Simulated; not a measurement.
# Nd2Pd2P2, r2SCAN +U: a self-consistent calculation at fixed positions

Program: an electronic-structure code (development build), plane waves with its own PAW datasets. The cell matches entry 8103183 of the Crystallography Open Database, at 1.034 times its volume per atom.

## Input

Lengths are in Å, energies in eV and positions fractional. Keys for the starting density, mixing and convergence are left out.

```yaml
crystal:
  lattice:
    - [4.2529535, 0.0, 0.0]
    - [-2.12647675, 3.68316289, 0.0]
    - [0.0, 0.0, 7.73843393]
  atoms:
    - { symbol: Nd, position: [0.0, 0.0, 0.5], spin: 3.0 }
    - { symbol: Nd, position: [0.0, 0.0, 0.0], spin: -3.0 }
    - { symbol: Pd, position: [0.6667, 0.3333, 0.75], spin: 1.0 }
    - { symbol: Pd, position: [0.3334, 0.6667, 0.25], spin: -1.0 }
    - { symbol: P, position: [0.3333, 0.6667, 0.75] }
    - { symbol: P, position: [0.6666, 0.3333, 0.25] }
kpoints:
  mp_grid: { grid: [5, 5, 3], shift: [0.0, 0.0, 0.0] }
magnetization:
  spin_polarized: true
scf:
  occupations: { method: gaussian, width: 0.04 }
hamiltonian:
  pseudopotentials: { kind: paw }
  xc: r2scan
  hubbard: { projectors: atomic, sites: [{ species: Pd, l: d, u_eff: 2.45 }] }
basis:
  ecutwfc: 500
```

## Result

- Free energy: -30188.0425 eV per cell, -5031.3404 eV per atom (its zero depends on the PAW datasets)
- Energy extrapolated to zero smearing: -30188.0425 eV per cell
- Valence electrons: 74
- k-points at the start of the run: 38
- Spin: collinear
- Total spin moment of the cell: about 0.0 μB

Electrons near each atom are the smooth valence density's integral over a sphere (radii in Å: Nd 1.40, Pd 1.40, P 1.39). The spheres may overlap, only waves up to 11 Å⁻¹ are summed, and the values aren't ionic charges. The spin moments are the program's own, from other spheres that don't overlap.

| Atom | Electrons | Spin moment, μB |
|---|---|---|
| Nd 1 | 11.47 | 3.14 |
| Nd 2 | 11.47 | -3.14 |
| Pd 3 | 17.59 | 0.00 |
| Pd 4 | 17.59 | 0.00 |
| P 5 | 4.74 | 0.00 |
| P 6 | 4.74 | 0.00 |

Long-wave Fourier components of the smooth valence density, as its integral over the cell times exp(-iG·r), in electrons:

| h k l | d, Å | Re | Im |
|---|---|---|---|
| 0 0 2 | 3.869 | -16.1 | 0.00 |
| 1 0 0 | 3.683 | 0.20 | 0.00 |
| 1 -1 0 | 3.683 | 0.20 | 0.00 |
| 0 1 0 | 3.683 | 0.21 | 0.00 |
| 1 0 1 | 3.326 | -18.0 | 0.01 |
| 1 0 -1 | 3.326 | 18.0 | -0.01 |
| 1 -1 1 | 3.326 | 18.0 | -0.01 |
| 1 -1 -1 | 3.326 | -18.0 | 0.01 |
| 0 1 1 | 3.326 | 18.0 | 0.00 |
| 0 1 -1 | 3.326 | -18.0 | 0.00 |
| 1 0 2 | 2.668 | 23.0 | 0.00 |
| 1 0 -2 | 2.668 | 23.0 | 0.00 |
| 1 -1 2 | 2.668 | 23.0 | 0.00 |
| 1 -1 -2 | 2.668 | 23.0 | 0.00 |

This state isn't known to be the ground state. An open f shell has many self-consistent states, and a run often ends in a higher one.
